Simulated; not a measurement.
# Ni2Sb2S2, HSE06: a self-consistent calculation at fixed positions

Program: an electronic-structure code (development build), plane waves with its own PAW datasets. The cell is a known structure type with other elements put in, at an estimated volume. It was generated, and needn't be a real material.

## Input

Lengths are in Å, energies in eV and positions fractional. Keys for the starting density, mixing and convergence are left out.

```yaml
crystal:
  lattice:
    - [4.812959, 0.0, 0.0]
    - [0.0, 5.779897, 0.0]
    - [0.0, 0.0, 3.563546]
  atoms:
    - { symbol: Ni, position: [0.2806, 0.0, 0.0], spin: 2.0 }
    - { symbol: Ni, position: [0.7194, 0.5, 0.5], spin: 2.0 }
    - { symbol: Sb, position: [0.0412, 0.374, 0.0] }
    - { symbol: Sb, position: [0.9588, 0.874, 0.5] }
    - { symbol: S, position: [0.454, 0.6337, 0.0] }
    - { symbol: S, position: [0.546, 0.1337, 0.5] }
kpoints:
  mp_grid: { grid: [4, 3, 5], shift: [0, 0, 0] }
magnetization:
  spin_polarized: true
scf:
  occupations: { method: methfessel_paxton, width: 0.0146 }
hamiltonian:
  pseudopotentials: { kind: paw }
  xc: hse06
basis:
  ecutwfc: 420
```

## Result

- Free energy: -26459.8376 eV per cell, -4409.9729 eV per atom (its zero depends on the PAW datasets)
- Energy extrapolated to zero smearing: -26459.8376 eV per cell
- Valence electrons: 78
- k-points at the start of the run: 18
- Spin: collinear
- Total spin moment of the cell: about 2.0 μB

Electrons near each atom are the smooth valence density's integral over a sphere (radii in Å: Ni 1.38, Sb 1.40, S 1.32). The spheres may overlap, only waves up to 11 Å⁻¹ are summed, and the values aren't ionic charges. The spin moments are the program's own, from other spheres that don't overlap.

| Atom | Electrons | Spin moment, μB |
|---|---|---|
| Ni 1 | 18.14 | 0.91 |
| Ni 2 | 18.14 | 0.91 |
| Sb 3 | 13.27 | 0.00 |
| Sb 4 | 13.26 | 0.00 |
| S 5 | 5.52 | 0.10 |
| S 6 | 5.52 | 0.11 |

Long-wave Fourier components of the smooth valence density, as the integral over the cell of the density times exp(-iG·r), in electrons:

| h k l | d, Å | Re | Im |
|---|---|---|---|
| 1 0 0 | 4.813 | 8.46 | 0.00 |
| 1 1 0 | 3.699 | -2.28 | -24.2 |
| 1 -1 0 | 3.699 | 2.27 | -24.2 |
| 0 1 1 | 3.033 | 11.3 | -8.76 |
| 0 1 -1 | 3.033 | 11.3 | -8.76 |
| 0 2 0 | 2.890 | 26.1 | 12.2 |
| 1 0 1 | 2.864 | 0.00 | -31.9 |
| 1 0 -1 | 2.864 | 0.00 | -31.9 |
| 1 1 1 | 2.566 | -12.7 | -13.3 |
| 1 1 -1 | 2.566 | -12.7 | -13.3 |
| 1 -1 1 | 2.566 | -12.7 | 13.3 |
| 1 -1 -1 | 2.566 | -12.7 | 13.3 |
| 1 2 0 | 2.478 | -4.42 | 17.7 |
| 1 -2 0 | 2.478 | -4.43 | -17.7 |

This state isn't known to be the ground state.
